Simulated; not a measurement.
# Cr6Os2, HSE06: a self-consistent calculation at fixed positions

Program: an electronic-structure code (development build), plane waves with its own PAW datasets. The cell is strained, with displaced atoms. It was generated, and needn't be a real material.

## Input

Lengths are in Å, energies in eV and positions fractional. Keys for the starting density, mixing and convergence are left out.

```yaml
crystal:
  lattice:
    - [4.724141, -0.058215, 0.000693]
    - [-0.058215, 4.503399, -0.076745]
    - [0.000693, -0.076745, 4.785908]
  atoms:
    - { symbol: Cr, position: [0.246628, 0.977417, 0.504072] }
    - { symbol: Cr, position: [0.500895, 0.74548, 0.007512] }
    - { symbol: Cr, position: [0.757726, 0.007151, 0.485786] }
    - { symbol: Cr, position: [0.498751, 0.266419, 0.007576] }
    - { symbol: Cr, position: [0.000278, 0.496186, 0.748137] }
    - { symbol: Cr, position: [0.99947, 0.504273, 0.252441] }
    - { symbol: Os, position: [0.005686, 0.006309, 0.996137] }
    - { symbol: Os, position: [0.494607, 0.494994, 0.508559] }
kpoints:
  mp_grid: { grid: [2, 2, 2], shift: [0, 0, 0] }
magnetization:
  spin_polarized: false
scf:
  occupations: { method: fermi_dirac }
hamiltonian:
  pseudopotentials: { kind: paw }
  xc: hse06
basis:
  ecutwfc: 420
```

## Result

The hybrid ran on the mesh above. Its free energy and density were then corrected to a 4×4×4 mesh, by adding the change that a PBE run showed between the two meshes.

- Free energy: -43024.5962 eV per cell, -5378.0745 eV per atom (its zero depends on the PAW datasets)
- Valence electrons: 116
- k-points at the start of the run: 8
- Spin: not polarised

Electrons near each atom are the smooth valence density's integral over a sphere (radii in Å: Cr 1.40, Os 1.40). The spheres may overlap, only waves up to 11 Å⁻¹ are summed, and the values aren't ionic charges.

| Atom | Electrons |
|---|---|
| Cr 1 | 13.92 |
| Cr 2 | 13.96 |
| Cr 3 | 13.87 |
| Cr 4 | 13.99 |
| Cr 5 | 13.91 |
| Cr 6 | 13.89 |
| Os 7 | 15.15 |
| Os 8 | 15.18 |

Long-wave Fourier components of the smooth valence density, as its integral over the cell times exp(-iG·r), in electrons:

| h k l | d, Å | Re | Im |
|---|---|---|---|
| 0 0 1 | 4.784 | -0.29 | -0.88 |
| 1 0 0 | 4.723 | 0.83 | -0.90 |
| 0 1 0 | 4.500 | -1.63 | 0.33 |
| 1 0 -1 | 3.362 | -2.21 | -0.62 |
| 1 0 1 | 3.360 | 0.27 | 0.63 |
| 0 1 -1 | 3.333 | -1.42 | -0.13 |
| 1 -1 0 | 3.300 | 0.17 | 0.15 |
| 0 1 1 | 3.225 | -0.69 | -1.85 |
| 1 1 0 | 3.218 | 3.37 | -0.04 |
| 1 -1 1 | 2.747 | 3.07 | 0.57 |
| 1 1 -1 | 2.700 | -2.34 | -1.75 |
| 1 -1 -1 | 2.686 | 2.00 | -0.50 |
| 1 1 1 | 2.641 | 0.41 | -0.66 |
| 0 0 2 | 2.392 | 29.3 | -0.84 |

This state isn't known to be the ground state.
